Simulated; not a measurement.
# IPEu2, a composed functional: a self-consistent calculation at fixed positions

Program: an electronic-structure code (development build), plane waves with its own PAW datasets. The cell matches entry 1530045 of the Crystallography Open Database, at 1.010 times its volume per atom.

## Input

Lengths are in Å, energies in eV and positions fractional. Keys for the starting density, mixing and convergence are left out.

```yaml
crystal:
  lattice:
    - [2.229826, 3.862169, 0.0]
    - [-2.229826, 3.862169, 0.0]
    - [0.0, -2.57478, 7.734081]
  atoms:
    - { symbol: I, position: [0.0, 0.0, 0.0] }
    - { symbol: P, position: [0.5, 0.5, 0.5] }
    - { symbol: Eu, position: [0.23266, 0.23266, 0.69798], spin: 7.0 }
    - { symbol: Eu, position: [0.76734, 0.76734, 0.30202], spin: 7.0 }
kpoints:
  mp_grid: { grid: [3, 3, 1], shift: [0, 0, 0] }
magnetization:
  spin_polarized: true
scf:
  occupations: { method: methfessel_paxton, width: 0.017 }
hamiltonian:
  pseudopotentials: { kind: paw }
  xc:
    exchange: hjs_pbesol
    correlation: pbesol
    exx: { coeff: 0.261, omega: 0.191 }
basis:
  ecutwfc: 420
```

## Result

The hybrid ran on the mesh above. Its free energy and density were then corrected to a 5×5×3 mesh, by adding the change that a PBEsol run showed between the two meshes.

- Free energy: -25601.2904 eV per cell, -6400.3226 eV per atom (its zero depends on the PAW datasets)
- Valence electrons: 56
- k-points at the start of the run: 4
- Spin: collinear
- Total spin moment of the cell: about 14.0 μB

Electrons near each atom are the smooth valence density's integral over a sphere (radii in Å: I 1.40, P 1.39, Eu 1.40). The spheres may overlap, only waves up to 11 Å⁻¹ are summed, and the values aren't ionic charges. The spin moments are the program's own, from other spheres that don't overlap.

| Atom | Electrons | Spin moment, μB |
|---|---|---|
| I 1 | 15.15 | -0.02 |
| P 2 | 4.51 | -0.10 |
| Eu 3 | 14.83 | 6.90 |
| Eu 4 | 14.83 | 6.90 |

Long-wave Fourier components of the smooth valence density, as its integral over the cell times exp(-iG·r), in electrons:

| h k l | d, Å | Re | Im |
|---|---|---|---|
| 0 0 1 | 7.734 | 1.17 | 0.00 |
| 0 0 2 | 3.867 | -3.55 | 0.00 |
| 0 1 0 | 3.810 | 11.7 | 0.00 |
| 1 0 0 | 3.810 | 11.7 | 0.00 |
| 1 1 -1 | 3.810 | 11.7 | 0.00 |
| 0 1 -1 | 3.664 | -7.71 | 0.00 |
| 1 0 -1 | 3.664 | -7.71 | 0.00 |
| 1 1 0 | 3.664 | -7.71 | 0.00 |
| 0 1 1 | 3.215 | 31.7 | 0.00 |
| 1 0 1 | 3.215 | 31.7 | 0.00 |
| 1 1 -2 | 3.215 | 31.7 | 0.00 |
| 0 1 -2 | 2.969 | 18.3 | 0.00 |
| 1 0 -2 | 2.969 | 18.3 | 0.00 |
| 1 1 1 | 2.969 | 18.3 | 0.00 |

This state isn't known to be the ground state.
